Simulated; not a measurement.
# FeAl, a composed functional: a self-consistent calculation at fixed positions

Program: an electronic-structure code (development build), plane waves with its own PAW datasets. The cell is strained, with displaced atoms. It was generated, and needn't be a real material.

## Input

Lengths are in Å, energies in eV and positions fractional. Keys for the starting density, mixing and convergence are left out.

```yaml
crystal:
  lattice:
    - [2.967294, -0.014883, 0.018309]
    - [-0.014883, 2.945672, 0.010148]
    - [0.018309, 0.010148, 2.923852]
  atoms:
    - { symbol: Fe, position: [0.536956, 0.548579, 0.483562], spin: 4.0 }
    - { symbol: Al, position: [0.997473, 0.955623, 0.030404] }
kpoints:
  mp_grid: { grid: [6, 6, 6], shift: [0, 0, 0] }
magnetization:
  spin_polarized: true
scf:
  occupations: { method: fermi_dirac, width: 0.036 }
hamiltonian:
  pseudopotentials: { kind: paw }
  xc: { exchange: pbe, correlation: pbe, exx: { coeff: 0.335 } }
basis:
  ecutwfc: 420
```

## Result

- Free energy: -5017.0179 eV per cell, -2508.5089 eV per atom (its zero depends on the PAW datasets)
- Energy extrapolated to zero smearing: -5017.0179 eV per cell
- Valence electrons: 19
- k-points at the start of the run: 112
- Spin: collinear
- Total spin moment of the cell: about 2.7 μB

Electrons near each atom are the smooth valence density's integral over a sphere (radii in Å: Fe 1.40, Al 1.40). The spheres may overlap, only waves up to 11 Å⁻¹ are summed, and the values aren't ionic charges. The spin moments are the program's own, from other spheres that don't overlap.

| Atom | Electrons | Spin moment, μB |
|---|---|---|
| Fe 1 | 15.89 | 2.73 |
| Al 2 | 2.63 | -0.06 |

Long-wave Fourier components of the smooth valence density, as its integral over the cell times exp(-iG·r), in electrons:

| h k l | d, Å | Re | Im |
|---|---|---|---|
| 1 0 0 | 2.967 | -10.5 | 2.65 |
| 0 1 0 | 2.946 | -10.4 | 3.65 |
| 0 0 1 | 2.924 | -10.7 | -1.28 |
| 1 -1 0 | 2.101 | 8.67 | 0.66 |
| 1 0 1 | 2.096 | 8.52 | -1.10 |
| 0 1 1 | 2.082 | 8.44 | -1.75 |
| 1 1 0 | 2.080 | 7.31 | -4.45 |
| 1 0 -1 | 2.070 | 7.97 | -2.86 |
| 0 1 -1 | 2.068 | 7.76 | -3.46 |
| 1 -1 1 | 1.709 | -7.14 | -1.16 |
| 1 1 1 | 1.706 | -6.59 | 2.95 |
| 1 -1 -1 | 1.703 | -7.24 | 0.23 |
| 1 1 -1 | 1.684 | -5.73 | 4.06 |
| 2 0 0 | 1.484 | 5.11 | -2.61 |

This state isn't known to be the ground state.
